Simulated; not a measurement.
# EuGeBe4Li2, PBEsol: a self-consistent calculation at fixed positions

Program: an electronic-structure code (development build), plane waves with its own PAW datasets. The cell is a known structure type with other elements put in, at an estimated volume. It was generated, and needn't be a real material.

## Input

Lengths are in Å, energies in eV and positions fractional. Keys for the starting density, mixing and convergence are left out.

```yaml
crystal:
  lattice:
    - [-2.857631, 2.857631, 3.360327]
    - [2.857631, -2.857631, 3.360327]
    - [2.857631, 2.857631, -3.360327]
  atoms:
    - { symbol: Eu, position: [0.0, 0.0, 0.0] }
    - { symbol: Ge, position: [0.5, 0.5, 0.0] }
    - { symbol: Be, position: [0.46722, 0.46722, 0.60724] }
    - { symbol: Be, position: [0.53278, 0.14002, 0.0] }
    - { symbol: Be, position: [0.85998, 0.85998, 0.39276] }
    - { symbol: Be, position: [0.14002, 0.53278, 0.0] }
    - { symbol: Li, position: [0.75, 0.25, 0.5] }
    - { symbol: Li, position: [0.25, 0.75, 0.5] }
kpoints:
  mp_grid: { grid: [4, 4, 5], shift: [0.5, 0.5, 0.0] }
magnetization:
  spin_polarized: false
scf:
  occupations: { method: fermi_dirac }
  lower_state_search: "off"
hamiltonian:
  pseudopotentials: { kind: paw }
  xc: pbesol
basis:
  ecutwfc: 420
```

## Result

- Free energy: -13669.3309 eV per cell, -1708.6664 eV per atom (its zero depends on the PAW datasets)
- Energy extrapolated to zero smearing: -13668.8797 eV per cell
- Valence electrons: 45
- k-points at the start of the run: 26
- Spin: not polarised

Electrons near each atom are the smooth valence density's integral over a sphere (radii in Å: Eu 1.40, Ge 1.40, Be 1.31, Li 1.40). The spheres may overlap, only waves up to 11 Å⁻¹ are summed, and the values aren't ionic charges.

| Atom | Electrons |
|---|---|
| Eu 1 | 14.99 |
| Ge 2 | 13.68 |
| Be 3 | 2.11 |
| Be 4 | 2.11 |
| Be 5 | 2.11 |
| Be 6 | 2.11 |
| Li 7 | 3.19 |
| Li 8 | 3.19 |

Long-wave Fourier components of the smooth valence density, as its integral over the cell times exp(-iG·r), in electrons:

| h k l | d, Å | Re | Im |
|---|---|---|---|
| 0 1 0 | 4.354 | 0.23 | 0.00 |
| 0 1 -1 | 4.354 | 0.23 | 0.00 |
| 1 0 0 | 4.354 | 0.23 | 0.00 |
| 1 0 -1 | 4.354 | 0.23 | 0.00 |
| 1 -1 0 | 4.041 | 19.3 | 0.00 |
| 0 0 1 | 4.041 | 19.3 | 0.00 |
| 1 1 -1 | 3.360 | 15.4 | 0.00 |
| 1 -1 1 | 2.858 | 20.8 | 0.00 |
| 1 -1 -1 | 2.858 | 20.8 | 0.00 |
| 0 2 -1 | 2.584 | 20.4 | -1.05 |
| 1 1 0 | 2.584 | 20.4 | 1.05 |
| 1 1 -2 | 2.584 | 20.4 | 1.06 |
| 2 0 -1 | 2.584 | 20.4 | -1.05 |
| 0 1 1 | 2.389 | -0.68 | -0.39 |

This state isn't known to be the ground state.
